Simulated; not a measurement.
# K6B2P4, a composed functional: a self-consistent calculation at fixed positions

Program: an electronic-structure code (development build), plane waves with its own PAW datasets. The cell matches entry 8103458 of the Crystallography Open Database, at 0.997 times its volume per atom. It carries a charge of +1 e.

## Input

Lengths are in Å, energies in eV and positions fractional. Keys for the starting density, mixing and convergence are left out.

```yaml
crystal:
  lattice:
    - [4.675873, 4.442129, 0.0]
    - [4.675873, -4.442129, 0.0]
    - [3.224235, 0.0, -8.405993]
  atoms:
    - { symbol: K, position: [0.15584, 0.25552, 0.51826] }
    - { symbol: K, position: [0.74448, 0.84416, 0.98174] }
    - { symbol: K, position: [0.84416, 0.74448, 0.48174] }
    - { symbol: K, position: [0.25552, 0.15584, 0.01826] }
    - { symbol: B, position: [0.71851, 0.28149, 0.75] }
    - { symbol: B, position: [0.28149, 0.71851, 0.25] }
    - { symbol: K, position: [0.34576, 0.65424, 0.75] }
    - { symbol: K, position: [0.65424, 0.34576, 0.25] }
    - { symbol: P, position: [0.59556, 0.15006, 0.64501] }
    - { symbol: P, position: [0.84994, 0.40444, 0.85499] }
    - { symbol: P, position: [0.40444, 0.84994, 0.35499] }
    - { symbol: P, position: [0.15006, 0.59556, 0.14501] }
kpoints:
  mp_grid: { grid: [3, 3, 2], shift: [0.0, 0.0, 0.5] }
magnetization:
  spin_polarized: false
scf:
  occupations: { method: fermi_dirac }
  lower_state_search: "off"
hamiltonian:
  pseudopotentials: { kind: paw }
  xc: { exchange: { pbe: 0.47, rpbe: 0.53 }, correlation: pbesol }
total_charge: 1
basis:
  ecutwfc: 420
```

## Result

- Free energy: -12622.6089 eV per cell, -1051.8841 eV per atom (its zero depends on the PAW datasets)
- Energy extrapolated to zero smearing: -12622.4974 eV per cell
- Valence electrons: 79
- k-points at the start of the run: 6
- Spin: not polarised

Electrons near each atom are the smooth valence density's integral over a sphere (radii in Å: K 1.40, B 1.15, P 1.39). The spheres may overlap, only waves up to 11 Å⁻¹ are summed, and the values aren't ionic charges.

| Atom | Electrons |
|---|---|
| K 1 | 7.83 |
| K 2 | 7.83 |
| K 3 | 7.83 |
| K 4 | 7.83 |
| B 5 | 3.11 |
| B 6 | 3.11 |
| K 7 | 7.82 |
| K 8 | 7.82 |
| P 9 | 4.64 |
| P 10 | 4.64 |
| P 11 | 4.64 |
| P 12 | 4.64 |

Long-wave Fourier components of the smooth valence density, as the integral over the cell of the density times exp(-iG·r), in electrons:

| h k l | d, Å | Re | Im |
|---|---|---|---|
| 0 1 0 | 6.227 | -3.68 | 0.00 |
| 1 0 0 | 6.227 | -3.68 | 0.00 |
| 0 1 1 | 5.756 | 3.43 | 0.00 |
| 1 0 1 | 5.756 | -3.43 | 0.00 |
| 0 1 -1 | 4.486 | 1.22 | 0.00 |
| 1 0 -1 | 4.486 | -1.22 | 0.00 |
| 1 -1 0 | 4.442 | 0.28 | 0.00 |
| 1 1 0 | 4.366 | -5.42 | 0.00 |
| 0 0 2 | 4.203 | 5.05 | 0.00 |
| 0 1 2 | 3.988 | 7.90 | 0.00 |
| 1 0 2 | 3.988 | 7.90 | 0.00 |
| 1 -1 1 | 3.928 | -8.72 | 0.00 |
| 1 -1 -1 | 3.928 | 8.72 | 0.00 |
| 1 1 2 | 3.779 | -27.5 | 0.00 |

This state isn't known to be the ground state.
